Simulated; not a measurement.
# Y2As2Al2, PBE: a self-consistent calculation at fixed positions

Program: an electronic-structure code (development build), plane waves with its own PAW datasets. The cell is a known structure type with other elements put in, at an estimated volume. It was generated, and needn't be a real material.

## Input

Lengths are in Å, energies in eV and positions fractional. Keys for the starting density, mixing and convergence are left out.

```yaml
crystal:
  lattice:
    - [4.113136, 0.0, 0.0]
    - [2.056568, -5.300852, 0.0]
    - [0.0, 0.0, -5.853887]
  atoms:
    - { symbol: "Y", position: [0.3099, 0.3802, 0.75] }
    - { symbol: "Y", position: [0.6901, 0.6198, 0.25] }
    - { symbol: As, position: [0.6058, 0.7884, 0.75] }
    - { symbol: As, position: [0.3942, 0.2116, 0.25] }
    - { symbol: Al, position: [0.0, 0.0, 0.0] }
    - { symbol: Al, position: [0.0, 0.0, 0.5] }
kpoints:
  mp_grid: { grid: [5, 4, 3], shift: [0.0, 0.5, 0.0] }
magnetization:
  spin_polarized: false
scf:
  occupations: { method: fermi_dirac }
  lower_state_search: "off"
hamiltonian:
  pseudopotentials: { kind: paw }
  xc: pbe
basis:
  ecutwfc: 420
```

## Result

- Free energy: -18489.4769 eV per cell, -3081.5795 eV per atom (its zero depends on the PAW datasets)
- Energy extrapolated to zero smearing: -18489.4434 eV per cell
- Valence electrons: 58
- k-points at the start of the run: 20
- Spin: not polarised

Electrons near each atom are the smooth valence density's integral over a sphere (radii in Å: Y 1.40, As 1.40, Al 1.40). The spheres may overlap, only waves up to 11 Å⁻¹ are summed, and the values aren't ionic charges.

| Atom | Electrons |
|---|---|
| Y 1 | 8.87 |
| Y 2 | 8.87 |
| As 3 | 14.20 |
| As 4 | 14.20 |
| Al 5 | 2.04 |
| Al 6 | 2.04 |

Long-wave Fourier components of the smooth valence density, as its integral over the cell times exp(-iG·r), in electrons:

| h k l | d, Å | Re | Im |
|---|---|---|---|
| 0 1 0 | 5.301 | -2.34 | 0.00 |
| 0 1 1 | 3.929 | -13.3 | 0.00 |
| 0 1 -1 | 3.929 | 13.3 | 0.00 |
| 1 0 0 | 3.835 | -20.9 | 0.00 |
| 1 1 0 | 3.835 | -20.9 | 0.00 |
| 1 0 1 | 3.208 | -2.63 | 0.00 |
| 1 0 -1 | 3.208 | 2.63 | 0.00 |
| 1 1 1 | 3.208 | 2.63 | 0.00 |
| 1 1 -1 | 3.208 | -2.63 | 0.00 |
| 0 0 2 | 2.927 | -29.2 | 0.00 |
| 1 2 0 | 2.680 | 16.3 | 0.00 |
| 1 -1 0 | 2.680 | 16.3 | 0.00 |
| 0 2 0 | 2.650 | -15.5 | 0.00 |
| 0 1 2 | 2.562 | 2.24 | 0.00 |

This state isn't known to be the ground state.
